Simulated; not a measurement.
# Sr4Hg2As4, PBE: a self-consistent calculation at fixed positions

Program: an electronic-structure code (development build), plane waves with its own PAW datasets. The cell is a known structure type with other elements put in, then strained and with its atoms displaced. It was generated, and needn't be a real material.

## Input

Lengths are in Å, energies in eV and positions fractional. Keys for the starting density, mixing and convergence are left out.

```yaml
crystal:
  lattice:
    - [4.515551, 0.080062, 0.032492]
    - [2.105572, -8.315589, 0.05884]
    - [-0.055459, 0.038243, -7.591855]
  atoms:
    - { symbol: Sr, position: [0.327841, 0.408122, 0.409751] }
    - { symbol: Sr, position: [0.752353, 0.601414, 0.933916] }
    - { symbol: Sr, position: [0.425166, 0.104114, 0.745379] }
    - { symbol: Sr, position: [0.519624, 0.926172, 0.284355] }
    - { symbol: Hg, position: [0.091307, 0.827256, 0.587749] }
    - { symbol: Hg, position: [0.907734, 0.163245, 0.095838] }
    - { symbol: As, position: [0.040253, 0.89216, 0.953] }
    - { symbol: As, position: [0.965957, 0.149514, 0.468794] }
    - { symbol: As, position: [0.330641, 0.35116, 0.965864] }
    - { symbol: As, position: [0.694246, 0.668475, 0.529981] }
kpoints:
  mp_grid: { grid: [4, 2, 3], shift: [0.5, 0.0, 0.0] }
magnetization:
  spin_polarized: false
scf:
  occupations: { method: fermi_dirac }
  lower_state_search: "off"
hamiltonian:
  pseudopotentials: { kind: paw }
  xc: pbe
basis:
  ecutwfc: 420
```

## Result

- Free energy: -61235.8107 eV per cell, -6123.5811 eV per atom (its zero depends on the PAW datasets)
- Energy extrapolated to zero smearing: -61235.8089 eV per cell
- Valence electrons: 140
- k-points at the start of the run: 12
- Spin: not polarised

Electrons near each atom are the smooth valence density's integral over a sphere (radii in Å: Sr 1.40, Hg 1.40, As 1.40). The spheres may overlap, only waves up to 11 Å⁻¹ are summed, and the values aren't ionic charges.

| Atom | Electrons |
|---|---|
| Sr 1 | 8.00 |
| Sr 2 | 8.04 |
| Sr 3 | 8.19 |
| Sr 4 | 8.09 |
| Hg 5 | 18.68 |
| Hg 6 | 18.65 |
| As 7 | 14.13 |
| As 8 | 14.10 |
| As 9 | 14.10 |
| As 10 | 14.15 |

Long-wave Fourier components of the smooth valence density, as its integral over the cell times exp(-iG·r), in electrons:

| h k l | d, Å | Re | Im |
|---|---|---|---|
| 0 1 0 | 8.351 | 22.9 | -2.08 |
| 0 0 1 | 7.591 | -2.30 | 5.30 |
| 0 1 -1 | 5.647 | 16.4 | -19.6 |
| 0 1 1 | 5.588 | -17.3 | -23.4 |
| 1 0 0 | 4.397 | 24.9 | -1.02 |
| 1 1 0 | 4.318 | 18.0 | -0.04 |
| 0 2 0 | 4.176 | -16.9 | -0.72 |
| 1 0 -1 | 3.824 | -6.94 | -3.35 |
| 0 0 2 | 3.796 | 48.9 | -3.56 |
| 1 0 1 | 3.786 | 9.79 | -2.32 |
| 1 1 -1 | 3.781 | 11.6 | 14.5 |
| 1 1 1 | 3.726 | -5.86 | 7.68 |
| 0 2 -1 | 3.675 | 12.9 | 14.1 |
| 0 2 1 | 3.643 | 4.11 | 7.45 |

This state isn't known to be the ground state.
